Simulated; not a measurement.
# Ge3Pd3Cu3, a composed functional: a self-consistent calculation at fixed positions

Program: an electronic-structure code (development build), plane waves with its own PAW datasets. The cell is a known structure type with other elements put in, then strained and with its atoms displaced. It was generated, and needn't be a real material.

## Input

Lengths are in Å, energies in eV and positions fractional. Keys for the starting density, mixing and convergence are left out.

```yaml
crystal:
  lattice:
    - [3.281527, 5.59821, 0.029681]
    - [-3.259018, 5.585215, 0.050208]
    - [-0.01106, 0.024851, 3.459772]
  atoms:
    - { symbol: Ge, position: [0.338086, 0.324652, 0.998175] }
    - { symbol: Ge, position: [0.668478, 0.677032, 0.005494] }
    - { symbol: Ge, position: [0.99999, 0.004933, 0.529894] }
    - { symbol: Pd, position: [0.270529, 0.72652, 0.024081] }
    - { symbol: Pd, position: [0.72963, 0.993613, 0.997276] }
    - { symbol: Pd, position: [0.999405, 0.239922, 0.970114] }
    - { symbol: Cu, position: [0.57879, 0.42995, 0.532868] }
    - { symbol: Cu, position: [0.411716, 0.993638, 0.501944] }
    - { symbol: Cu, position: [0.011041, 0.59191, 0.51065] }
kpoints:
  mp_grid: { grid: [3, 3, 5], shift: [0.0, 0.0, 0.0] }
magnetization:
  spin_polarized: false
scf:
  occupations: { method: fermi_dirac }
  lower_state_search: "off"
hamiltonian:
  pseudopotentials: { kind: paw }
  xc: { exchange: rpw86, correlation: lyp }
basis:
  ecutwfc: 420
```

## Result

- Free energy: -53983.1895 eV per cell, -5998.1322 eV per atom (its zero depends on the PAW datasets)
- Energy extrapolated to zero smearing: -53983.1293 eV per cell
- Valence electrons: 153
- k-points at the start of the run: 23
- Spin: not polarised

Electrons near each atom are the smooth valence density's integral over a sphere (radii in Å: Ge 1.40, Pd 1.40, Cu 1.40). The spheres may overlap, only waves up to 11 Å⁻¹ are summed, and the values aren't ionic charges.

| Atom | Electrons |
|---|---|
| Ge 1 | 13.37 |
| Ge 2 | 13.45 |
| Ge 3 | 13.72 |
| Pd 4 | 17.66 |
| Pd 5 | 17.72 |
| Pd 6 | 17.71 |
| Cu 7 | 18.62 |
| Cu 8 | 18.69 |
| Cu 9 | 18.58 |

Long-wave Fourier components of the smooth valence density, as its integral over the cell times exp(-iG·r), in electrons:

| h k l | d, Å | Re | Im |
|---|---|---|---|
| 1 0 0 | 5.656 | -1.29 | -1.80 |
| 0 1 0 | 5.636 | 2.72 | 2.96 |
| 1 1 0 | 5.591 | 2.12 | -0.15 |
| 0 0 1 | 3.459 | 2.92 | 6.83 |
| 1 -1 0 | 3.270 | 0.67 | 1.25 |
| 2 1 0 | 3.244 | -0.11 | 2.02 |
| 1 2 0 | 3.233 | -7.74 | -7.36 |
| 0 1 1 | 2.965 | 8.09 | -2.52 |
| 1 1 1 | 2.961 | 1.11 | 3.37 |
| 1 0 1 | 2.953 | -3.24 | 4.73 |
| 1 0 -1 | 2.949 | 2.37 | -0.20 |
| 0 1 -1 | 2.932 | -2.05 | -0.81 |
| 1 1 -1 | 2.923 | -1.62 | -1.33 |
| 2 0 0 | 2.828 | 18.1 | -0.66 |

This state isn't known to be the ground state.
